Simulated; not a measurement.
# C4Cu2La2, PBE: a self-consistent calculation at fixed positions

Program: an electronic-structure code (development build), plane waves with its own PAW datasets. The cell is a known structure type with other elements put in, at an estimated volume. It was generated, and needn't be a real material.

## Input

Lengths are in Å, energies in eV and positions fractional. Keys for the starting density, mixing and convergence are left out.

```yaml
crystal:
  lattice:
    - [3.653969, 0.0, 0.0]
    - [0.0, 3.653969, 0.0]
    - [0.0, 0.0, 8.625728]
  atoms:
    - { symbol: C, position: [0.25, 0.25, 0.6565] }
    - { symbol: C, position: [0.75, 0.75, 0.3435] }
    - { symbol: Cu, position: [0.75, 0.25, 0.0] }
    - { symbol: Cu, position: [0.25, 0.75, 0.0] }
    - { symbol: La, position: [0.25, 0.25, 0.2503] }
    - { symbol: La, position: [0.75, 0.75, 0.7497] }
    - { symbol: C, position: [0.75, 0.25, 0.5] }
    - { symbol: C, position: [0.25, 0.75, 0.5] }
kpoints:
  mp_grid: { grid: [5, 5, 2], shift: [0.0, 0.0, 0.5] }
magnetization:
  spin_polarized: false
scf:
  occupations: { method: fermi_dirac }
  lower_state_search: "off"
hamiltonian:
  pseudopotentials: { kind: paw }
  xc: pbe
basis:
  ecutwfc: 420
```

## Result

- Free energy: -26741.6156 eV per cell, -3342.7019 eV per atom (its zero depends on the PAW datasets)
- Energy extrapolated to zero smearing: -26741.5311 eV per cell
- Valence electrons: 76
- k-points at the start of the run: 6
- Spin: not polarised

Electrons near each atom are the smooth valence density's integral over a sphere (radii in Å: C 1.06, Cu 1.40, La 1.40). The spheres may overlap, only waves up to 11 Å⁻¹ are summed, and the values aren't ionic charges.

| Atom | Electrons |
|---|---|
| C 1 | 3.35 |
| C 2 | 3.35 |
| Cu 3 | 18.72 |
| Cu 4 | 18.72 |
| La 5 | 8.36 |
| La 6 | 8.36 |
| C 7 | 3.24 |
| C 8 | 3.24 |

Long-wave Fourier components of the smooth valence density, as its integral over the cell times exp(-iG·r), in electrons:

| h k l | d, Å | Re | Im |
|---|---|---|---|
| 0 0 1 | 8.626 | 25.0 | 0.00 |
| 0 0 2 | 4.313 | 23.8 | 0.00 |
| 0 1 1 | 3.365 | -5.32 | 0.00 |
| 0 1 -1 | 3.365 | 5.32 | 0.00 |
| 1 0 1 | 3.365 | -5.32 | 0.00 |
| 1 0 -1 | 3.365 | 5.32 | 0.00 |
| 0 0 3 | 2.875 | 28.8 | 0.00 |
| 0 1 2 | 2.788 | -3.75 | 0.00 |
| 0 1 -2 | 2.788 | 3.75 | 0.00 |
| 1 0 2 | 2.788 | -3.75 | 0.00 |
| 1 0 -2 | 2.788 | 3.75 | 0.00 |
| 1 1 0 | 2.584 | 20.8 | 0.00 |
| 1 -1 0 | 2.584 | -20.8 | 0.00 |
| 1 1 1 | 2.475 | 24.6 | 0.00 |

This state isn't known to be the ground state.
